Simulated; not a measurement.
# C2H4Cl2F2, Hartree-Fock: a self-consistent calculation at fixed positions

Program: an electronic-structure code (development build), plane waves with its own PAW datasets. The cell matches entry 2013049 of the Crystallography Open Database, at 0.998 times its volume per atom.

## Input

Lengths are in Å, energies in eV and positions fractional. Keys for the starting density, mixing and convergence are left out.

```yaml
crystal:
  lattice:
    - [6.763903, 0.0, 0.0]
    - [0.0, 4.145434, 0.0]
    - [-1.567663, 0.0, 4.766685]
  atoms:
    - { symbol: C, position: [0.1916, 0.8602, 0.3506] }
    - { symbol: C, position: [0.8084, 0.3602, 0.6494] }
    - { symbol: H, position: [0.15, 0.6089, 0.292] }
    - { symbol: H, position: [0.85, 0.1089, 0.708] }
    - { symbol: H, position: [0.265, 0.894, 0.572] }
    - { symbol: H, position: [0.735, 0.394, 0.428] }
    - { symbol: Cl, position: [0.3661, 0.9939, 0.1699] }
    - { symbol: Cl, position: [0.6339, 0.4939, 0.8301] }
    - { symbol: F, position: [0.014, 0.0425, 0.2628] }
    - { symbol: F, position: [0.986, 0.5425, 0.7372] }
kpoints:
  mp_grid: { grid: [2, 3, 2], shift: [0, 0, 0] }
magnetization:
  spin_polarized: false
scf:
  occupations: { method: fermi_dirac, width: 0.1202 }
hamiltonian:
  pseudopotentials: { kind: paw }
  xc: hf
basis:
  ecutwfc: 420
```

## Result

The hybrid ran on the mesh above. Its free energy and density were then corrected to a 3×4×4 mesh, by adding the change that a PBE run showed between the two meshes.

- Free energy: -4282.7450 eV per cell, -428.2745 eV per atom (its zero depends on the PAW datasets)
- Valence electrons: 40
- k-points at the start of the run: 8
- Spin: not polarised

Electrons near each atom are the smooth valence density's integral over a sphere (radii in Å: C 1.06, H 0.66, Cl 1.28, F 0.96). The spheres may overlap, only waves up to 11 Å⁻¹ are summed, and the values aren't ionic charges.

| Atom | Electrons |
|---|---|
| C 1 | 4.71 |
| C 2 | 4.71 |
| H 3 | 0.89 |
| H 4 | 0.89 |
| H 5 | 0.92 |
| H 6 | 0.92 |
| Cl 7 | 6.38 |
| Cl 8 | 6.38 |
| F 9 | 6.93 |
| F 10 | 6.93 |

Long-wave Fourier components of the smooth valence density, as its integral over the cell times exp(-iG·r), in electrons:

| h k l | d, Å | Re | Im |
|---|---|---|---|
| 1 0 0 | 6.425 | 8.54 | 0.00 |
| 0 0 1 | 4.767 | -1.40 | 0.00 |
| 1 0 -1 | 4.572 | 7.19 | 0.00 |
| 1 1 0 | 3.483 | 5.20 | -10.2 |
| 1 -1 0 | 3.483 | -5.20 | -10.2 |
| 1 0 1 | 3.359 | -14.8 | 0.00 |
| 2 0 0 | 3.213 | 4.98 | 0.00 |
| 2 0 -1 | 3.161 | 0.95 | 0.00 |
| 0 1 1 | 3.128 | 0.60 | -17.9 |
| 0 1 -1 | 3.128 | -0.60 | 17.9 |
| 1 1 -1 | 3.071 | -1.18 | 6.36 |
| 1 -1 -1 | 3.071 | 1.18 | 6.36 |
| 1 1 1 | 2.610 | -3.92 | -6.54 |
| 1 -1 1 | 2.610 | 3.92 | -6.54 |

This state isn't known to be the ground state.
